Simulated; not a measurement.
# Au3In3Y3, a composed functional: a self-consistent calculation at fixed positions

Program: an electronic-structure code (development build), plane waves with its own PAW datasets. The cell is a known structure type with other elements put in, then strained and with its atoms displaced. It was generated, and needn't be a real material.

## Input

Lengths are in Å, energies in eV and positions fractional. Keys for the starting density, mixing and convergence are left out.

```yaml
crystal:
  lattice:
    - [3.732317, 6.436147, -0.076115]
    - [-3.993733, 6.587076, -0.21983]
    - [0.074334, -0.088376, 3.946226]
  atoms:
    - { symbol: Au, position: [0.004318, 0.997496, 0.506984] }
    - { symbol: In, position: [0.269553, 0.755607, 0.027766] }
    - { symbol: In, position: [0.73923, 0.029072, 0.943401] }
    - { symbol: In, position: [0.026832, 0.248469, 0.966388] }
    - { symbol: "Y", position: [0.592266, 0.409975, 0.454946] }
    - { symbol: "Y", position: [0.45576, 0.979528, 0.544774] }
    - { symbol: "Y", position: [0.034658, 0.569303, 0.505183] }
    - { symbol: Au, position: [0.337502, 0.347679, 0.996905] }
    - { symbol: Au, position: [0.667303, 0.651877, 0.016709] }
kpoints:
  mp_grid: { grid: [3, 3, 5], shift: [0.5, 0.0, 0.0] }
magnetization:
  spin_polarized: false
scf:
  occupations: { method: fermi_dirac }
  lower_state_search: "off"
hamiltonian:
  pseudopotentials: { kind: paw }
  xc: { exchange: r2scan, correlation: pbesol }
basis:
  ecutwfc: 500
```

## Result

- Free energy: -68000.4172 eV per cell, -7555.6019 eV per atom (its zero depends on the PAW datasets)
- Energy extrapolated to zero smearing: -68000.3758 eV per cell
- Valence electrons: 129
- k-points at the start of the run: 23
- Spin: not polarised

Electrons near each atom are the smooth valence density's integral over a sphere (radii in Å: Au 1.40, In 1.40, Y 1.40). The spheres may overlap, only waves up to 11 Å⁻¹ are summed, and the values aren't ionic charges.

| Atom | Electrons |
|---|---|
| Au 1 | 18.10 |
| In 2 | 11.65 |
| In 3 | 11.71 |
| In 4 | 11.61 |
| Y 5 | 8.90 |
| Y 6 | 8.88 |
| Y 7 | 8.84 |
| Au 8 | 18.13 |
| Au 9 | 18.04 |

Long-wave Fourier components of the smooth valence density, as its integral over the cell times exp(-iG·r), in electrons:

| h k l | d, Å | Re | Im |
|---|---|---|---|
| 0 1 0 | 6.752 | 2.15 | -1.71 |
| 1 0 0 | 6.528 | 1.22 | -1.50 |
| 1 1 0 | 6.503 | 7.35 | 0.06 |
| 0 0 1 | 3.941 | 21.2 | 3.18 |
| 1 -1 0 | 3.859 | 22.1 | 9.12 |
| 1 2 0 | 3.843 | 28.8 | 5.99 |
| 2 1 0 | 3.719 | 22.4 | -5.31 |
| 0 1 -1 | 3.487 | -19.5 | -8.98 |
| 1 1 -1 | 3.438 | -9.26 | 1.23 |
| 1 0 1 | 3.387 | -16.4 | 1.31 |
| 0 2 0 | 3.376 | 7.41 | 0.23 |
| 1 0 -1 | 3.361 | -13.8 | -4.28 |
| 0 1 1 | 3.326 | -11.3 | 5.08 |
| 1 1 1 | 3.307 | -13.7 | -6.05 |

This state isn't known to be the ground state.
